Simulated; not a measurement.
# PbNiO3, a composed functional: a self-consistent calculation at fixed positions

Program: an electronic-structure code (development build), plane waves with its own PAW datasets. The cell is a known structure type with other elements put in, at an estimated volume. It was generated, and needn't be a real material.

## Input

Lengths are in Å, energies in eV and positions fractional. Keys for the starting density, mixing and convergence are left out.

```yaml
crystal:
  lattice:
    - [3.89662183, 0.0, 0.0]
    - [0.0, 3.89662183, 0.0]
    - [0.0, 0.0, 4.10840218]
  atoms:
    - { symbol: Pb, position: [0.0, 0.0, 0.0] }
    - { symbol: Ni, position: [0.5, 0.5, 0.5347] }
    - { symbol: O, position: [0.5, 0.5, 0.102] }
    - { symbol: O, position: [0.5, 0.0, 0.605] }
    - { symbol: O, position: [0.0, 0.5, 0.605] }
kpoints:
  mp_grid: { grid: [5, 5, 5], shift: [0.5, 0.5, 0.0] }
magnetization:
  spin_polarized: false
scf:
  occupations: { method: fermi_dirac }
  lower_state_search: "off"
hamiltonian:
  pseudopotentials: { kind: paw }
  xc: { exchange: r2scan, correlation: pbe }
basis:
  ecutwfc: 500
```

## Result

- Free energy: -19465.8896 eV per cell, -3893.1779 eV per atom (its zero depends on the PAW datasets)
- Energy extrapolated to zero smearing: -19465.8307 eV per cell
- Valence electrons: 50
- k-points at the start of the run: 18
- Spin: not polarised

Electrons near each atom are the smooth valence density's integral over a sphere (radii in Å: Pb 1.40, Ni 1.38, O 0.95). The spheres may overlap, only waves up to 11 Å⁻¹ are summed, and the values aren't ionic charges.

| Atom | Electrons |
|---|---|
| Pb 1 | 11.71 |
| Ni 2 | 18.21 |
| O 3 | 5.59 |
| O 4 | 5.61 |
| O 5 | 5.61 |

Long-wave Fourier components of the smooth valence density, as the integral over the cell of the density times exp(-iG·r), in electrons:

| h k l | d, Å | Re | Im |
|---|---|---|---|
| 0 0 1 | 4.108 | -9.14 | 6.44 |
| 0 1 0 | 3.897 | -10.6 | 0.00 |
| 1 0 0 | 3.897 | -10.6 | 0.00 |
| 0 1 1 | 2.827 | 16.2 | -0.22 |
| 0 1 -1 | 2.827 | 16.2 | 0.22 |
| 1 0 1 | 2.827 | 16.2 | -0.22 |
| 1 0 -1 | 2.827 | 16.2 | 0.22 |
| 1 1 0 | 2.755 | 15.4 | 0.00 |
| 1 -1 0 | 2.755 | 15.4 | 0.00 |
| 1 1 1 | 2.288 | 2.56 | -4.05 |
| 1 1 -1 | 2.288 | 2.56 | 4.05 |
| 1 -1 1 | 2.288 | 2.56 | -4.05 |
| 1 -1 -1 | 2.288 | 2.56 | 4.05 |
| 0 0 2 | 2.054 | 16.6 | -13.6 |

This state isn't known to be the ground state. Spin polarisation was switched off, and a magnetic state may lie much lower.
